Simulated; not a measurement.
# Pt2PdLaB2, PBE: a self-consistent calculation at fixed positions

Program: an electronic-structure code (development build), plane waves with its own PAW datasets. The cell is a crystal's, with a point defect. It was generated, and needn't be a real material.

## Input

Lengths are in Å, energies in eV and positions fractional. Keys for the starting density, mixing and convergence are left out.

```yaml
crystal:
  lattice:
    - [5.645562, -0.05493, -0.074246]
    - [-2.870352, 4.964253, 0.141611]
    - [-0.042533, 0.069117, 3.320533]
  atoms:
    - { symbol: Pt, position: [0.518231, 0.005958, 0.499878] }
    - { symbol: Pd, position: [0.513893, 0.506793, 0.512425] }
    - { symbol: Pt, position: [0.990203, 0.479368, 0.506785] }
    - { symbol: La, position: [0.004897, 0.997806, 0.026162] }
    - { symbol: B, position: [0.337863, 0.66614, 0.99846] }
    - { symbol: B, position: [0.674216, 0.342242, 0.969195] }
kpoints:
  mp_grid: { grid: [4, 4, 5], shift: [0.5, 0.0, 0.0] }
magnetization:
  spin_polarized: false
scf:
  occupations: { method: fermi_dirac }
  lower_state_search: "off"
hamiltonian:
  pseudopotentials: { kind: paw }
  xc: pbe
basis:
  ecutwfc: 420
```

## Result

- Free energy: -38583.5563 eV per cell, -6430.5927 eV per atom (its zero depends on the PAW datasets)
- Energy extrapolated to zero smearing: -38583.5070 eV per cell
- Valence electrons: 71
- k-points at the start of the run: 40
- Spin: not polarised

Electrons near each atom are the smooth valence density's integral over a sphere (radii in Å: Pt 1.40, Pd 1.40, La 1.40, B 1.15). The spheres may overlap, only waves up to 11 Å⁻¹ are summed, and the values aren't ionic charges.

| Atom | Electrons |
|---|---|
| Pt 1 | 17.09 |
| Pd 2 | 17.49 |
| Pt 3 | 17.15 |
| La 4 | 8.25 |
| B 5 | 2.63 |
| B 6 | 2.79 |

Long-wave Fourier components of the smooth valence density, as its integral over the cell times exp(-iG·r), in electrons:

| h k l | d, Å | Re | Im |
|---|---|---|---|
| 1 -1 0 | 4.938 | -9.18 | 1.18 |
| 0 1 0 | 4.933 | -10.1 | -1.66 |
| 1 0 0 | 4.860 | -9.94 | 3.78 |
| 0 0 1 | 3.317 | -28.4 | 1.05 |
| 1 -2 0 | 2.865 | -5.44 | -1.76 |
| 2 -1 0 | 2.822 | -5.36 | -0.78 |
| 1 1 0 | 2.819 | -3.37 | -2.05 |
| 1 -1 -1 | 2.810 | 11.4 | -0.84 |
| 0 1 1 | 2.808 | 13.3 | -0.71 |
| 1 0 -1 | 2.742 | 13.1 | -1.68 |
| 1 0 1 | 2.738 | 12.5 | -3.83 |
| 0 1 -1 | 2.701 | 12.3 | 3.19 |
| 1 -1 1 | 2.701 | 11.1 | -1.29 |
| 2 -2 0 | 2.469 | 28.6 | -3.57 |

This state isn't known to be the ground state.
